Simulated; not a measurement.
# MnCl2N2H4, a composed functional +U: a self-consistent calculation at fixed positions

Program: an electronic-structure code (development build), plane waves with its own PAW datasets. The cell is a known structure type with other elements put in, at an estimated volume. It was generated, and needn't be a real material.

## Input

Lengths are in Å, energies in eV and positions fractional. Keys for the starting density, mixing and convergence are left out.

```yaml
crystal:
  lattice:
    - [3.71491755, 4.29862532, 0.0]
    - [3.71491755, -4.29862532, 0.0]
    - [0.57142022, 0.0, -3.6241887]
  atoms:
    - { symbol: Mn, position: [0.0, 0.0, 0.0], spin: 4.5 }
    - { symbol: Cl, position: [0.2441, 0.2441, 0.4297] }
    - { symbol: Cl, position: [0.7559, 0.7559, 0.5703] }
    - { symbol: "N", position: [0.2363, 0.7637, 0.0] }
    - { symbol: "N", position: [0.7637, 0.2363, 0.0] }
    - { symbol: H, position: [0.390414, 0.770499, 0.852232] }
    - { symbol: H, position: [0.229501, 0.609586, 0.147768] }
    - { symbol: H, position: [0.609586, 0.229501, 0.147768] }
    - { symbol: H, position: [0.770499, 0.390414, 0.852232] }
kpoints:
  mp_grid: { grid: [3, 3, 5], shift: [0.0, 0.0, 0.5] }
magnetization:
  spin_polarized: true
scf:
  occupations: { method: fermi_dirac, width: 0.0143 }
  lower_state_search: "off"
hamiltonian:
  pseudopotentials: { kind: paw }
  xc:
    exchange: { pbe: { weight: 1.0, kappa: 0.821, mu: 0.1085 } }
    correlation: { lyp: 1.0 }
  hubbard: { projectors: atomic, sites: [{ species: Mn, l: d, u_eff: 4.62 }] }
basis:
  ecutwfc: 420
```

## Result

- Free energy: -6785.7845 eV per cell, -753.9761 eV per atom (its zero depends on the PAW datasets)
- Energy extrapolated to zero smearing: -6785.7835 eV per cell
- Valence electrons: 43
- k-points at the start of the run: 16
- Spin: collinear
- Total spin moment of the cell: about 3.0 μB

Electrons near each atom are the smooth valence density's integral over a sphere (radii in Å: Mn 1.40, Cl 1.28, N 1.02, H 0.66). The spheres may overlap, only waves up to 11 Å⁻¹ are summed, and the values aren't ionic charges. The spin moments are the program's own, from other spheres that don't overlap.

| Atom | Electrons | Spin moment, μB |
|---|---|---|
| Mn 1 | 14.15 | 3.76 |
| Cl 2 | 6.20 | -0.04 |
| Cl 3 | 6.20 | -0.04 |
| N 4 | 5.21 | -0.16 |
| N 5 | 5.21 | -0.16 |
| H 6 | 1.04 | 0.00 |
| H 7 | 1.04 | 0.00 |
| H 8 | 1.04 | 0.00 |
| H 9 | 1.04 | 0.00 |

Eigenvalues of the Hubbard occupation matrices (spin up; spin down):

- Mn 1 3d: 0.86 0.98 0.99 1.00 1.00; 0.03 0.04 0.10 0.16 0.31

Long-wave Fourier components of the smooth valence density, as its integral over the cell times exp(-iG·r), in electrons:

| h k l | d, Å | Re | Im |
|---|---|---|---|
| 1 0 0 | 5.582 | 13.2 | 0.00 |
| 0 1 0 | 5.582 | 13.2 | 0.00 |
| 1 -1 0 | 4.299 | 11.7 | 0.00 |
| 1 1 0 | 3.670 | 11.7 | 0.00 |
| 0 0 1 | 3.624 | 12.6 | 0.00 |
| 0 1 1 | 3.219 | 6.92 | 0.00 |
| 1 0 1 | 3.219 | 6.92 | 0.00 |
| 0 1 -1 | 2.888 | 13.1 | 0.00 |
| 1 0 -1 | 2.888 | 13.1 | 0.00 |
| 1 1 1 | 2.806 | 23.9 | 0.00 |
| 2 0 0 | 2.791 | -3.63 | 0.00 |
| 0 2 0 | 2.791 | -3.63 | 0.00 |
| 1 -1 1 | 2.771 | -3.09 | 0.00 |
| 1 -1 -1 | 2.771 | -3.09 | 0.00 |

This state isn't known to be the ground state.
